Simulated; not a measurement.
# Pd4S8Ga, a composed functional: a self-consistent calculation at fixed positions

Program: an electronic-structure code (development build), plane waves with its own PAW datasets. The cell is a known structure type with other elements put in, at an estimated volume. It was generated, and needn't be a real material.

## Input

Lengths are in Å, energies in eV and positions fractional. Keys for the starting density, mixing and convergence are left out.

```yaml
crystal:
  lattice:
    - [0.0, 6.874108, 0.0]
    - [3.467544, -3.437054, 4.882192]
    - [3.467544, 3.437054, -4.882192]
  atoms:
    - { symbol: Pd, position: [0.703, 0.897, 0.103] }
    - { symbol: Pd, position: [0.091, 0.897, 0.103] }
    - { symbol: Pd, position: [0.101, 0.892, 0.69] }
    - { symbol: Pd, position: [0.101, 0.31, 0.108] }
    - { symbol: S, position: [0.405, 0.141, 0.859] }
    - { symbol: S, position: [0.877, 0.141, 0.859] }
    - { symbol: S, position: [0.869, 0.155, 0.417] }
    - { symbol: S, position: [0.869, 0.583, 0.845] }
    - { symbol: S, position: [0.923, 0.642, 0.358] }
    - { symbol: S, position: [0.361, 0.642, 0.358] }
    - { symbol: S, position: [0.37, 0.644, 0.904] }
    - { symbol: S, position: [0.37, 0.096, 0.356] }
    - { symbol: Ga, position: [0.5, 0.5, 0.5] }
kpoints:
  mp_grid: { grid: [3, 3, 3], shift: [0.0, 0.5, 0.5] }
magnetization:
  spin_polarized: false
scf:
  occupations: { method: fermi_dirac, width: 0.0129 }
  lower_state_search: "off"
hamiltonian:
  pseudopotentials: { kind: paw }
  xc: { exchange: r2scan, correlation: pbe }
basis:
  ecutwfc: 500
```

## Result

- Free energy: -38978.3980 eV per cell, -2998.3383 eV per atom (its zero depends on the PAW datasets)
- Energy extrapolated to zero smearing: -38978.3941 eV per cell
- Valence electrons: 133
- k-points at the start of the run: 8
- Spin: not polarised

Electrons near each atom are the smooth valence density's integral over a sphere (radii in Å: Pd 1.40, S 1.32, Ga 1.40). The spheres may overlap, only waves up to 11 Å⁻¹ are summed, and the values aren't ionic charges.

| Atom | Electrons |
|---|---|
| Pd 1 | 17.42 |
| Pd 2 | 17.42 |
| Pd 3 | 17.51 |
| Pd 4 | 17.51 |
| S 5 | 5.33 |
| S 6 | 5.33 |
| S 7 | 5.31 |
| S 8 | 5.31 |
| S 9 | 5.29 |
| S 10 | 5.29 |
| S 11 | 5.27 |
| S 12 | 5.27 |
| Ga 13 | 12.17 |

Long-wave Fourier components of the smooth valence density, as its integral over the cell times exp(-iG·r), in electrons:

| h k l | d, Å | Re | Im |
|---|---|---|---|
| 0 0 1 | 5.654 | 19.7 | -13.7 |
| 0 1 0 | 5.654 | 19.7 | 13.7 |
| 1 0 0 | 5.621 | 23.0 | -12.8 |
| 1 -1 1 | 5.621 | 23.0 | 12.8 |
| 0 1 -1 | 4.882 | 23.3 | 0.56 |
| 1 0 1 | 4.882 | 23.2 | 0.00 |
| 1 -1 0 | 4.882 | 23.2 | 0.00 |
| 0 1 1 | 3.467 | 13.9 | 0.00 |
| 1 0 -1 | 3.452 | 14.5 | 1.67 |
| 1 1 0 | 3.452 | 14.5 | 1.67 |
| 1 -2 1 | 3.452 | 14.5 | -1.67 |
| 1 -1 2 | 3.452 | 14.5 | -1.67 |
| 2 -1 1 | 3.437 | 16.2 | 0.00 |
| 1 0 2 | 2.951 | -18.1 | -16.3 |

This state isn't known to be the ground state.
